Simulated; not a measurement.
# O8P2Ni2, r2SCAN: a self-consistent calculation at fixed positions

Program: an electronic-structure code (development build), plane waves with its own PAW datasets. The cell is a known structure type with other elements put in, at an estimated volume. It was generated, and needn't be a real material.

## Input

Lengths are in Å, energies in eV and positions fractional. Keys for the starting density, mixing and convergence are left out.

```yaml
crystal:
  lattice:
    - [2.56609275, 3.83134007, 0.0]
    - [2.56609275, -3.83134007, 0.0]
    - [0.0, 0.0, -6.14806421]
  atoms:
    - { symbol: O, position: [0.7038, 0.7778, 0.75] }
    - { symbol: O, position: [0.2962, 0.2222, 0.25] }
    - { symbol: O, position: [0.7778, 0.7038, 0.25] }
    - { symbol: O, position: [0.2222, 0.2962, 0.75] }
    - { symbol: P, position: [0.3501, 0.6499, 0.75] }
    - { symbol: P, position: [0.6499, 0.3501, 0.25] }
    - { symbol: Ni, position: [0.0, 0.0, 0.0] }
    - { symbol: Ni, position: [0.0, 0.0, 0.5] }
    - { symbol: O, position: [0.243, 0.757, 0.9491] }
    - { symbol: O, position: [0.757, 0.243, 0.4491] }
    - { symbol: O, position: [0.757, 0.243, 0.0509] }
    - { symbol: O, position: [0.243, 0.757, 0.5509] }
kpoints:
  mp_grid: { grid: [4, 4, 3], shift: [0.5, 0.5, 0.5] }
magnetization:
  spin_polarized: false
scf:
  occupations: { method: fermi_dirac }
  lower_state_search: "off"
hamiltonian:
  pseudopotentials: { kind: paw }
  xc: r2scan
basis:
  ecutwfc: 500
```

## Result

- Free energy: -17756.1887 eV per cell, -1479.6824 eV per atom (its zero depends on the PAW datasets)
- Energy extrapolated to zero smearing: -17756.0949 eV per cell
- Valence electrons: 94
- k-points at the start of the run: 12
- Spin: not polarised

Electrons near each atom are the smooth valence density's integral over a sphere (radii in Å: O 0.95, P 1.39, Ni 1.38). The spheres may overlap, only waves up to 11 Å⁻¹ are summed, and the values aren't ionic charges.

| Atom | Electrons |
|---|---|
| O 1 | 5.94 |
| O 2 | 5.94 |
| O 3 | 5.94 |
| O 4 | 5.94 |
| P 5 | 10.80 |
| P 6 | 10.80 |
| Ni 7 | 17.93 |
| Ni 8 | 17.93 |
| O 9 | 6.00 |
| O 10 | 6.00 |
| O 11 | 6.00 |
| O 12 | 6.00 |

Long-wave Fourier components of the smooth valence density, as its integral over the cell times exp(-iG·r), in electrons:

| h k l | d, Å | Re | Im |
|---|---|---|---|
| 0 1 0 | 4.264 | 27.0 | 0.00 |
| 1 0 0 | 4.264 | 27.0 | 0.00 |
| 1 -1 0 | 3.831 | 25.5 | 0.00 |
| 0 1 1 | 3.504 | -9.61 | 0.00 |
| 0 1 -1 | 3.504 | 9.61 | 0.00 |
| 1 0 1 | 3.504 | 9.61 | 0.00 |
| 1 0 -1 | 3.504 | -9.61 | 0.00 |
| 1 -1 1 | 3.252 | -11.2 | 0.00 |
| 1 -1 -1 | 3.252 | 11.2 | 0.00 |
| 0 0 2 | 3.074 | 20.2 | 0.00 |
| 1 1 0 | 2.566 | 26.7 | 0.00 |
| 0 1 2 | 2.494 | 26.9 | 0.00 |
| 0 1 -2 | 2.494 | 26.9 | 0.00 |
| 1 0 2 | 2.494 | 26.9 | 0.00 |

This state isn't known to be the ground state.
